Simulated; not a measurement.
# LiBrCl2, r2SCAN: a self-consistent calculation at fixed positions

Program: an electronic-structure code (development build), plane waves with its own PAW datasets. The system is an isolated atom, molecule or cluster in a periodic box.

## Input

Lengths are in Å, energies in eV and positions fractional. Keys for the starting density, mixing and convergence are left out.

```yaml
crystal:
  lattice:
    - [11.702568, 0.0, 0.0]
    - [0.0, 11.615694, 0.0]
    - [0.0, 0.0, 10.057001]
  atoms:
    - { symbol: Li, position: [0.477073899, 0.461951063, 0.481034561], spin: 0.5 }
    - { symbol: Br, position: [0.646831985, 0.395460006, 0.403954688], spin: 0.5 }
    - { symbol: Cl, position: [0.353168015, 0.356411276, 0.596045312], spin: 0.5 }
    - { symbol: Cl, position: [0.423573555, 0.643588724, 0.422821394], spin: 0.5 }
kpoints:
  mp_grid: { grid: [1, 1, 1], shift: [0.0, 0.0, 0.0] }
magnetization:
  spin_polarized: true
scf:
  occupations: { method: fermi_dirac }
hamiltonian:
  pseudopotentials: { kind: paw }
  xc: r2scan
basis:
  ecutwfc: 500
```

## Result

- Free energy: -5165.8250 eV per cell, -1291.4562 eV per atom (its zero depends on the PAW datasets)
- Energy extrapolated to zero smearing: -5165.7341 eV per cell
- Valence electrons: 24
- k-points at the start of the run: 1
- Spin: collinear
- Total spin moment of the cell: about 2.0 μB

Electrons near each atom are the smooth valence density's integral over a sphere (radii in Å: Li 1.40, Br 1.40, Cl 1.28). The spheres may overlap, only waves up to 11 Å⁻¹ are summed, and the values aren't ionic charges. The spin moments are the program's own, from other spheres that don't overlap.

| Atom | Electrons | Spin moment, μB |
|---|---|---|
| Li 1 | 3.06 | -0.01 |
| Br 2 | 5.86 | 0.39 |
| Cl 3 | 6.00 | 0.41 |
| Cl 4 | 5.99 | 0.43 |

Long-wave Fourier components of the smooth valence density, as its integral over the cell times exp(-iG·r), in electrons:

| h k l | d, Å | Re | Im |
|---|---|---|---|
| 1 0 0 | 11.703 | -16.7 | -3.67 |
| 0 1 0 | 11.616 | -16.2 | -4.67 |
| 0 0 1 | 10.057 | -19.3 | -3.31 |
| 1 1 0 | 8.244 | 12.6 | 2.90 |
| 1 -1 0 | 8.244 | 10.2 | 0.02 |
| 1 0 1 | 7.627 | 17.8 | 5.95 |
| 1 0 -1 | 7.627 | 9.43 | 0.29 |
| 0 1 1 | 7.603 | 16.0 | 5.95 |
| 0 1 -1 | 7.603 | 10.2 | 0.71 |
| 1 1 1 | 6.376 | -15.6 | -9.09 |
| 1 1 -1 | 6.376 | -5.22 | 4.62 |
| 1 -1 1 | 6.376 | -8.94 | 2.26 |
| 1 -1 -1 | 6.376 | -7.80 | -3.08 |
| 2 0 0 | 5.851 | 2.59 | 5.87 |

This state isn't known to be the ground state.
